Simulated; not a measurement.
# Ga2Ge2Li2, a composed functional: a self-consistent calculation at fixed positions

Program: an electronic-structure code (development build), plane waves with its own PAW datasets. The cell is strained, with displaced atoms. It was generated, and needn't be a real material.

## Input

Lengths are in Å, energies in eV and positions fractional. Keys for the starting density, mixing and convergence are left out.

```yaml
crystal:
  lattice:
    - [3.976662, 0.024855, 0.033355]
    - [-1.966807, 3.599142, -0.071493]
    - [0.05419, -0.102835, 6.63583]
  atoms:
    - { symbol: Ga, position: [0.296125, 0.622306, 0.055431] }
    - { symbol: Ga, position: [0.617524, 0.290837, 0.514286] }
    - { symbol: Ge, position: [0.263696, 0.614392, 0.475227] }
    - { symbol: Ge, position: [0.651703, 0.388088, 0.929353] }
    - { symbol: Li, position: [0.049911, 0.050938, 0.268884] }
    - { symbol: Li, position: [0.96796, 0.989883, 0.702388] }
kpoints:
  mp_grid: { grid: [3, 3, 2], shift: [0, 0, 0] }
magnetization:
  spin_polarized: false
scf:
  occupations: { method: fermi_dirac }
hamiltonian:
  pseudopotentials: { kind: paw }
  xc: { preset: r2scan0, exx: 0.352 }
basis:
  ecutwfc: 500
```

## Result

The hybrid ran on the mesh above. Its free energy and density were then corrected to a 5×5×3 mesh, by adding the change that an r2SCAN run showed between the two meshes.

- Free energy: -16590.9402 eV per cell, -2765.1567 eV per atom (its zero depends on the PAW datasets)
- Valence electrons: 60
- k-points at the start of the run: 10
- Spin: not polarised

Electrons near each atom are the smooth valence density's integral over a sphere (radii in Å: Ga 1.40, Ge 1.40, Li 1.40). The spheres may overlap, only waves up to 11 Å⁻¹ are summed, and the values aren't ionic charges.

| Atom | Electrons |
|---|---|
| Ga 1 | 12.26 |
| Ga 2 | 12.39 |
| Ge 3 | 13.30 |
| Ge 4 | 13.19 |
| Li 5 | 2.91 |
| Li 6 | 2.81 |

Long-wave Fourier components of the smooth valence density, as the integral over the cell of the density times exp(-iG·r), in electrons:

| h k l | d, Å | Re | Im |
|---|---|---|---|
| 0 0 1 | 6.633 | -2.73 | 0.44 |
| 0 1 0 | 3.610 | -22.0 | -3.14 |
| 1 0 0 | 3.502 | -13.3 | -4.96 |
| 1 -1 0 | 3.465 | -12.2 | -1.72 |
| 0 0 2 | 3.316 | 29.5 | 2.60 |
| 0 1 -1 | 3.213 | -10.4 | 2.81 |
| 0 1 1 | 3.131 | 1.95 | 2.84 |
| 1 -1 1 | 3.109 | 13.4 | 0.54 |
| 1 0 -1 | 3.097 | 8.81 | 4.55 |
| 1 0 1 | 3.096 | -10.4 | 0.39 |
| 1 -1 -1 | 3.034 | -4.24 | -2.48 |
| 0 1 -2 | 2.481 | -24.6 | 2.42 |
| 1 -1 2 | 2.432 | -6.77 | -0.12 |
| 1 0 -2 | 2.408 | -7.72 | -2.00 |

This state isn't known to be the ground state.
